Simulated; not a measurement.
# HgSb2S4, ωPBEh: a self-consistent calculation at fixed positions

Program: an electronic-structure code (development build), plane waves with its own PAW datasets. The cell is a known structure type with other elements put in, at an estimated volume. It was generated, and needn't be a real material.

## Input

Lengths are in Å, energies in eV and positions fractional. Keys for the starting density, mixing and convergence are left out.

```yaml
crystal:
  lattice:
    - [0.0, 5.838365, 0.0]
    - [5.838365, 0.0, 0.0]
    - [2.919183, 2.919183, -5.424109]
  atoms:
    - { symbol: Hg, position: [0.0, 0.0, 0.0] }
    - { symbol: Sb, position: [0.5, 0.5, 0.0] }
    - { symbol: Sb, position: [0.75, 0.25, 0.5] }
    - { symbol: S, position: [0.4049, 0.4092, 0.7252] }
    - { symbol: S, position: [0.5908, 0.1301, 0.2748] }
    - { symbol: S, position: [0.8699, 0.8656, 0.7252] }
    - { symbol: S, position: [0.1344, 0.5951, 0.2748] }
kpoints:
  mp_grid: { grid: [2, 2, 2], shift: [0, 0, 0] }
magnetization:
  spin_polarized: false
scf:
  occupations: { method: methfessel_paxton, width: 0.0194 }
hamiltonian:
  pseudopotentials: { kind: paw }
  xc: wpbeh
basis:
  ecutwfc: 420
```

## Result

The hybrid ran on the mesh above. Its free energy and density were then corrected to a 4×4×4 mesh, by adding the change that a PBE run showed between the two meshes.

- Free energy: -30386.2218 eV per cell, -4340.8888 eV per atom (its zero depends on the PAW datasets)
- Valence electrons: 74
- k-points at the start of the run: 4
- Spin: not polarised

Electrons near each atom are the smooth valence density's integral over a sphere (radii in Å: Hg 1.40, Sb 1.40, S 1.32). The spheres may overlap, only waves up to 11 Å⁻¹ are summed, and the values aren't ionic charges.

| Atom | Electrons |
|---|---|
| Hg 1 | 18.46 |
| Sb 2 | 13.24 |
| Sb 3 | 13.24 |
| S 4 | 5.42 |
| S 5 | 5.42 |
| S 6 | 5.42 |
| S 7 | 5.42 |

Long-wave Fourier components of the smooth valence density, as its integral over the cell times exp(-iG·r), in electrons:

| h k l | d, Å | Re | Im |
|---|---|---|---|
| 0 0 1 | 5.424 | 14.0 | 0.00 |
| 0 1 0 | 5.141 | 3.25 | -11.8 |
| 0 1 1 | 5.141 | 3.25 | 11.8 |
| 1 0 0 | 5.141 | 3.25 | 11.8 |
| 1 0 1 | 5.141 | 3.25 | -11.8 |
| 1 -1 0 | 4.128 | 15.4 | 0.00 |
| 1 1 1 | 4.128 | 15.4 | 0.00 |
| 1 -1 -1 | 3.285 | 32.2 | -11.9 |
| 1 1 0 | 3.285 | 32.2 | 11.9 |
| 1 -1 1 | 3.285 | 32.2 | 11.9 |
| 1 1 2 | 3.285 | 32.2 | -11.9 |
| 0 1 2 | 3.074 | 4.91 | -8.97 |
| 0 1 -1 | 3.074 | 4.91 | 8.97 |
| 1 0 -1 | 3.074 | 4.91 | -8.97 |

This state isn't known to be the ground state.
